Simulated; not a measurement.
# Co2F4, HSE06: a self-consistent calculation at fixed positions

Program: an electronic-structure code (development build), plane waves with its own PAW datasets. The cell is a crystal's, with a point defect. It was generated, and needn't be a real material.

## Input

Lengths are in Å, energies in eV and positions fractional. Keys for the starting density, mixing and convergence are left out.

```yaml
crystal:
  lattice:
    - [4.631488, 0.003278, -0.003145]
    - [0.003278, 4.632539, -0.00099]
    - [-0.002131, -0.000671, 3.142682]
  atoms:
    - { symbol: Co, position: [0.979301, 0.982821, 0.094521], spin: 3.0 }
    - { symbol: F, position: [0.522082, 0.4969, 0.490019] }
    - { symbol: F, position: [0.315284, 0.294751, 0.033338] }
    - { symbol: F, position: [0.163059, 0.794539, 0.521397] }
    - { symbol: F, position: [0.690575, 0.731529, 0.994994] }
    - { symbol: Co, position: [0.811203, 0.212133, 0.529535], spin: -3.0 }
kpoints:
  mp_grid: { grid: [4, 4, 6], shift: [0, 0, 0] }
magnetization:
  spin_polarized: true
scf:
  occupations: { method: cold, width: 0.0222 }
hamiltonian:
  pseudopotentials: { kind: paw }
  xc: hse06
basis:
  ecutwfc: 420
```

## Result

- Free energy: -13472.8816 eV per cell, -2245.4803 eV per atom (its zero depends on the PAW datasets)
- Energy extrapolated to zero smearing: -13472.8816 eV per cell
- Valence electrons: 62
- k-points at the start of the run: 52
- Spin: collinear
- Total spin moment of the cell: about -6.0 μB

Electrons near each atom are the smooth valence density's integral over a sphere (radii in Å: Co 1.39, F 0.96). The spheres may overlap, only waves up to 11 Å⁻¹ are summed, and the values aren't ionic charges. The spin moments are the program's own, from other spheres that don't overlap.

| Atom | Electrons | Spin moment, μB |
|---|---|---|
| Co 1 | 17.80 | -2.41 |
| F 2 | 6.55 | -0.60 |
| F 3 | 6.60 | -0.31 |
| F 4 | 6.76 | -0.09 |
| F 5 | 6.73 | -0.18 |
| Co 6 | 16.93 | -2.26 |

Long-wave Fourier components of the smooth valence density, as the integral over the cell of the density times exp(-iG·r), in electrons:

| h k l | d, Å | Re | Im |
|---|---|---|---|
| 0 1 0 | 4.633 | 10.9 | -6.37 |
| 1 0 0 | 4.631 | 12.2 | 10.9 |
| 1 1 0 | 3.278 | 27.2 | 2.93 |
| 1 -1 0 | 3.273 | 15.2 | 3.72 |
| 0 0 1 | 3.143 | -1.95 | -5.34 |
| 1 0 -1 | 2.602 | 5.19 | -0.89 |
| 0 1 -1 | 2.601 | 7.45 | 12.7 |
| 0 1 1 | 2.600 | 9.29 | 2.42 |
| 1 0 1 | 2.599 | 2.15 | -10.0 |
| 0 2 0 | 2.316 | -6.86 | 1.14 |
| 2 0 0 | 2.316 | -1.65 | 5.43 |
| 1 1 -1 | 2.270 | -20.1 | 6.55 |
| 1 -1 -1 | 2.268 | 25.1 | 7.71 |
| 1 1 1 | 2.267 | -15.9 | 0.69 |

This state isn't known to be the ground state. A hybrid can settle in a wrong state on a partly filled d or f shell, so these values are doubtful.
